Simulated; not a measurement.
# LuBi2O4Br, r2SCAN with spin-orbit coupling: a self-consistent calculation at fixed positions

Program: an electronic-structure code (development build), plane waves with its own PAW datasets. The cell matches entry 1526531 of the Crystallography Open Database, at 0.979 times its volume per atom.

## Input

Lengths are in Å, energies in eV and positions fractional. Keys for the starting density, mixing and convergence are left out.

```yaml
crystal:
  lattice:
    - [3.81312, 0.0, 0.0]
    - [0.0, 3.81312, 0.0]
    - [0.0, 0.0, 9.054273]
  atoms:
    - { symbol: Lu, position: [0.0, 0.0, 0.0] }
    - { symbol: Bi, position: [0.5, 0.5, 0.7293] }
    - { symbol: Bi, position: [0.5, 0.5, 0.2707] }
    - { symbol: O, position: [0.5, 0.0, 0.854] }
    - { symbol: O, position: [0.0, 0.5, 0.854] }
    - { symbol: O, position: [0.5, 0.0, 0.146] }
    - { symbol: O, position: [0.0, 0.5, 0.146] }
    - { symbol: Br, position: [0.0, 0.0, 0.5] }
kpoints:
  mp_grid: { grid: [5, 5, 2], shift: [0.5, 0.5, 0.5] }
magnetization:
  noncollinear: true
  spin_orbit: true
scf:
  occupations: { method: fermi_dirac, width: 0.0115 }
hamiltonian:
  pseudopotentials: { kind: paw_fr }
  xc: r2scan
basis:
  ecutwfc: 500
```

## Result

- Free energy: -44543.1662 eV per cell, -5567.8958 eV per atom (its zero depends on the PAW datasets)
- Energy extrapolated to zero smearing: -44543.1662 eV per cell
- Valence electrons: 86
- k-points at the start of the run: 6
- Spin: spinor wavefunctions, with every site's spin moment under 0.01 μB

Electrons near each atom are the smooth valence density's integral over a sphere (radii in Å: Lu 1.40, Bi 1.40, O 0.95, Br 1.40). The spheres may overlap, only waves up to 11 Å⁻¹ are summed, and the values aren't ionic charges.

| Atom | Electrons |
|---|---|
| Lu 1 | 22.99 |
| Bi 2 | 12.79 |
| Bi 3 | 12.79 |
| O 4 | 5.75 |
| O 5 | 5.75 |
| O 6 | 5.75 |
| O 7 | 5.75 |
| Br 8 | 6.12 |

Long-wave Fourier components of the smooth valence density, as its integral over the cell times exp(-iG·r), in electrons:

| h k l | d, Å | Re | Im |
|---|---|---|---|
| 0 0 1 | 9.054 | 27.9 | 0.00 |
| 0 0 2 | 4.527 | -1.04 | 0.00 |
| 0 1 0 | 3.813 | 4.19 | 0.00 |
| 1 0 0 | 3.813 | 4.19 | 0.00 |
| 0 1 1 | 3.514 | 17.5 | 0.00 |
| 0 1 -1 | 3.514 | 17.5 | 0.00 |
| 1 0 1 | 3.514 | 17.5 | 0.00 |
| 1 0 -1 | 3.514 | 17.5 | 0.00 |
| 0 0 3 | 3.018 | 3.57 | 0.00 |
| 0 1 2 | 2.916 | 34.4 | 0.00 |
| 0 1 -2 | 2.916 | 34.4 | 0.00 |
| 1 0 2 | 2.916 | 34.4 | 0.00 |
| 1 0 -2 | 2.916 | 34.4 | 0.00 |
| 1 1 0 | 2.696 | 15.5 | 0.00 |

This state isn't known to be the ground state.
